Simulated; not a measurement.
# Tb2V2Se8K2, PBE: a self-consistent calculation at fixed positions

Program: an electronic-structure code (development build), plane waves with its own PAW datasets. The cell is a known structure type with other elements put in, then strained and with its atoms displaced. It was generated, and needn't be a real material.

## Input

Lengths are in Å, energies in eV and positions fractional. Keys for the starting density, mixing and convergence are left out.

```yaml
crystal:
  lattice:
    - [6.564044, 0.049199, -0.016294]
    - [0.050522, 6.776861, 0.07755]
    - [-2.722458, 0.075462, 8.673778]
  atoms:
    - { symbol: Tb, position: [0.227029, 0.14082, 0.549748] }
    - { symbol: Tb, position: [0.770649, 0.649598, 0.453582] }
    - { symbol: V, position: [0.208651, 0.59033, 0.323254] }
    - { symbol: V, position: [0.778843, 0.109838, 0.672889] }
    - { symbol: Se, position: [0.015494, 0.867961, 0.293808] }
    - { symbol: Se, position: [0.986626, 0.358577, 0.701276] }
    - { symbol: Se, position: [0.02884, 0.855357, 0.718531] }
    - { symbol: Se, position: [0.975703, 0.381561, 0.276133] }
    - { symbol: Se, position: [0.577895, 0.102795, 0.832116] }
    - { symbol: Se, position: [0.4089, 0.592595, 0.17304] }
    - { symbol: Se, position: [0.582266, 0.033777, 0.423214] }
    - { symbol: Se, position: [0.440169, 0.530789, 0.573723] }
    - { symbol: K, position: [0.286501, 0.126673, 0.075841] }
    - { symbol: K, position: [0.741114, 0.605099, 0.931192] }
kpoints:
  mp_grid: { grid: [3, 3, 2], shift: [0.5, 0.0, 0.5] }
magnetization:
  spin_polarized: false
scf:
  occupations: { method: fermi_dirac }
  lower_state_search: "off"
hamiltonian:
  pseudopotentials: { kind: paw }
  xc: pbe
basis:
  ecutwfc: 420
```

## Result

- Free energy: -72546.2490 eV per cell, -5181.8749 eV per atom (its zero depends on the PAW datasets)
- Energy extrapolated to zero smearing: -72545.3680 eV per cell
- Valence electrons: 210
- k-points at the start of the run: 9
- Spin: not polarised

Electrons near each atom are the smooth valence density's integral over a sphere (radii in Å: Tb 1.40, V 1.40, Se 1.40, K 1.40). The spheres may overlap, only waves up to 11 Å⁻¹ are summed, and the values aren't ionic charges.

| Atom | Electrons |
|---|---|
| Tb 1 | 16.86 |
| Tb 2 | 16.90 |
| V 3 | 13.12 |
| V 4 | 12.77 |
| Se 5 | 15.20 |
| Se 6 | 15.28 |
| Se 7 | 15.12 |
| Se 8 | 15.37 |
| Se 9 | 15.15 |
| Se 10 | 15.20 |
| Se 11 | 15.14 |
| Se 12 | 15.11 |
| K 13 | 7.82 |
| K 14 | 7.80 |

Long-wave Fourier components of the smooth valence density, as its integral over the cell times exp(-iG·r), in electrons:

| h k l | d, Å | Re | Im |
|---|---|---|---|
| 0 0 1 | 8.665 | -56.7 | -0.81 |
| 0 1 0 | 6.775 | -2.48 | -1.29 |
| 1 0 0 | 6.257 | 13.7 | 0.60 |
| 1 0 -1 | 6.006 | 11.0 | -1.00 |
| 0 1 1 | 5.397 | 25.8 | 24.6 |
| 0 1 -1 | 5.280 | -27.1 | -26.6 |
| 1 1 0 | 4.646 | -6.42 | 9.53 |
| 1 -1 0 | 4.549 | 3.17 | 3.63 |
| 1 1 -1 | 4.505 | 10.3 | -2.54 |
| 1 -1 -1 | 4.484 | -18.9 | -2.59 |
| 1 0 1 | 4.472 | -29.1 | -2.51 |
| 0 0 2 | 4.333 | -25.6 | -1.86 |
| 1 0 -2 | 4.206 | -17.2 | 4.02 |
| 1 1 1 | 3.779 | 4.97 | -0.68 |

This state isn't known to be the ground state.
